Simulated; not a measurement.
# CH3Cl, RPBE: a self-consistent calculation at fixed positions

Program: an electronic-structure code (development build), plane waves with its own PAW datasets. The system is an isolated atom, molecule or cluster in a periodic box.

## Input

Lengths are in Å, energies in eV and positions fractional. Keys for the starting density, mixing and convergence are left out.

```yaml
crystal:
  lattice:
    - [11.100196, 0.0, 0.0]
    - [0.0, 11.723172, 0.0]
    - [0.0, 0.0, 11.284184]
  atoms:
    - { symbol: C, position: [0.519920613, 0.472109221, 0.492143639] }
    - { symbol: H, position: [0.535638294, 0.483054735, 0.583224859] }
    - { symbol: Cl, position: [0.571090064, 0.598831494, 0.416775141] }
    - { symbol: H, position: [0.42368327, 0.454108142, 0.472235358] }
    - { symbol: H, position: [0.57631673, 0.401168506, 0.464275385] }
kpoints:
  mp_grid: { grid: [1, 1, 1], shift: [0.0, 0.0, 0.0] }
magnetization:
  spin_polarized: false
scf:
  occupations: { method: fermi_dirac }
  lower_state_search: "off"
hamiltonian:
  pseudopotentials: { kind: paw }
  xc: rpbe
basis:
  ecutwfc: 420
```

## Result

- Free energy: -1384.8263 eV per cell, -276.9653 eV per atom (its zero depends on the PAW datasets)
- Energy extrapolated to zero smearing: -1384.8263 eV per cell
- Valence electrons: 14
- k-points at the start of the run: 1
- Spin: not polarised

Electrons near each atom are the smooth valence density's integral over a sphere (radii in Å: C 1.06, H 0.66, Cl 1.28). The spheres may overlap, only waves up to 11 Å⁻¹ are summed, and the values aren't ionic charges.

| Atom | Electrons |
|---|---|
| C 1 | 4.48 |
| H 2 | 0.93 |
| Cl 3 | 6.32 |
| H 4 | 0.85 |
| H 5 | 0.88 |

Long-wave Fourier components of the smooth valence density, as its integral over the cell times exp(-iG·r), in electrons:

| h k l | d, Å | Re | Im |
|---|---|---|---|
| 0 1 0 | 11.723 | -11.9 | 2.42 |
| 0 0 1 | 11.284 | -12.3 | -3.49 |
| 1 0 0 | 11.100 | -12.4 | 3.61 |
| 0 1 1 | 8.130 | 12.2 | 0.90 |
| 0 1 -1 | 8.130 | 8.78 | -4.49 |
| 1 1 0 | 8.060 | 9.23 | -4.85 |
| 1 -1 0 | 8.060 | 12.0 | -0.90 |
| 1 0 1 | 7.913 | 12.3 | -0.07 |
| 1 0 -1 | 7.913 | 9.65 | -6.00 |
| 1 1 1 | 6.559 | -10.8 | 2.31 |
| 1 1 -1 | 6.559 | -5.80 | 5.42 |
| 1 -1 1 | 6.559 | -10.1 | -2.03 |
| 1 -1 -1 | 6.559 | -11.0 | 3.98 |
| 0 2 0 | 5.862 | 6.97 | -2.98 |

This state isn't known to be the ground state.
